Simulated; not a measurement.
# PbNiF6, revPBE: a self-consistent calculation at fixed positions

Program: an electronic-structure code (development build), plane waves with its own PAW datasets. The cell is strained, with displaced atoms. It was generated, and needn't be a real material.

## Input

Lengths are in Å, energies in eV and positions fractional. Keys for the starting density, mixing and convergence are left out.

```yaml
crystal:
  lattice:
    - [2.687193, 4.472754, -0.151375]
    - [-2.647793, 4.450006, -0.08332]
    - [-0.074091, -3.09562, 4.864284]
  atoms:
    - { symbol: Pb, position: [0.46722, 0.513038, 0.497643] }
    - { symbol: Ni, position: [0.986179, 0.011128, 0.011265] }
    - { symbol: F, position: [0.217479, 0.600577, 0.746245] }
    - { symbol: F, position: [0.921069, 0.232759, 0.77312] }
    - { symbol: F, position: [0.633363, 0.890085, 0.765718] }
    - { symbol: F, position: [0.744367, 0.422824, 0.246207] }
    - { symbol: F, position: [0.094217, 0.792249, 0.254178] }
    - { symbol: F, position: [0.421243, 0.088619, 0.257399] }
kpoints:
  mp_grid: { grid: [4, 4, 4], shift: [0.0, 0.5, 0.0] }
magnetization:
  spin_polarized: false
scf:
  occupations: { method: fermi_dirac, width: 0.0129 }
  lower_state_search: "off"
hamiltonian:
  pseudopotentials: { kind: paw }
  xc: revpbe
basis:
  ecutwfc: 420
```

## Result

- Free energy: -22616.5471 eV per cell, -2827.0684 eV per atom (its zero depends on the PAW datasets)
- Energy extrapolated to zero smearing: -22616.5459 eV per cell
- Valence electrons: 74
- k-points at the start of the run: 32
- Spin: not polarised

Electrons near each atom are the smooth valence density's integral over a sphere (radii in Å: Pb 1.40, Ni 1.38, F 0.96). The spheres may overlap, only waves up to 11 Å⁻¹ are summed, and the values aren't ionic charges.

| Atom | Electrons |
|---|---|
| Pb 1 | 12.02 |
| Ni 2 | 17.59 |
| F 3 | 6.65 |
| F 4 | 6.64 |
| F 5 | 6.71 |
| F 6 | 6.63 |
| F 7 | 6.71 |
| F 8 | 6.69 |

Long-wave Fourier components of the smooth valence density, as its integral over the cell times exp(-iG·r), in electrons:

| h k l | d, Å | Re | Im |
|---|---|---|---|
| 0 0 1 | 4.780 | 6.39 | -1.31 |
| 0 1 0 | 4.341 | 7.30 | 0.98 |
| 1 1 -1 | 4.319 | 8.05 | 0.86 |
| 1 0 0 | 4.314 | 7.70 | 0.66 |
| 1 0 -1 | 3.955 | 25.6 | 2.41 |
| 0 1 -1 | 3.857 | 25.5 | -0.56 |
| 1 1 0 | 3.701 | 24.7 | 1.81 |
| 1 1 -2 | 2.866 | 17.7 | 2.82 |
| 0 1 1 | 2.812 | 18.5 | -3.69 |
| 1 0 1 | 2.762 | 18.5 | 5.45 |
| 1 -1 0 | 2.667 | 6.53 | 3.20 |
| 2 1 -1 | 2.604 | 6.11 | 5.09 |
| 1 2 -1 | 2.587 | -0.21 | 1.43 |
| 1 0 -2 | 2.487 | 5.40 | 0.51 |

This state isn't known to be the ground state.
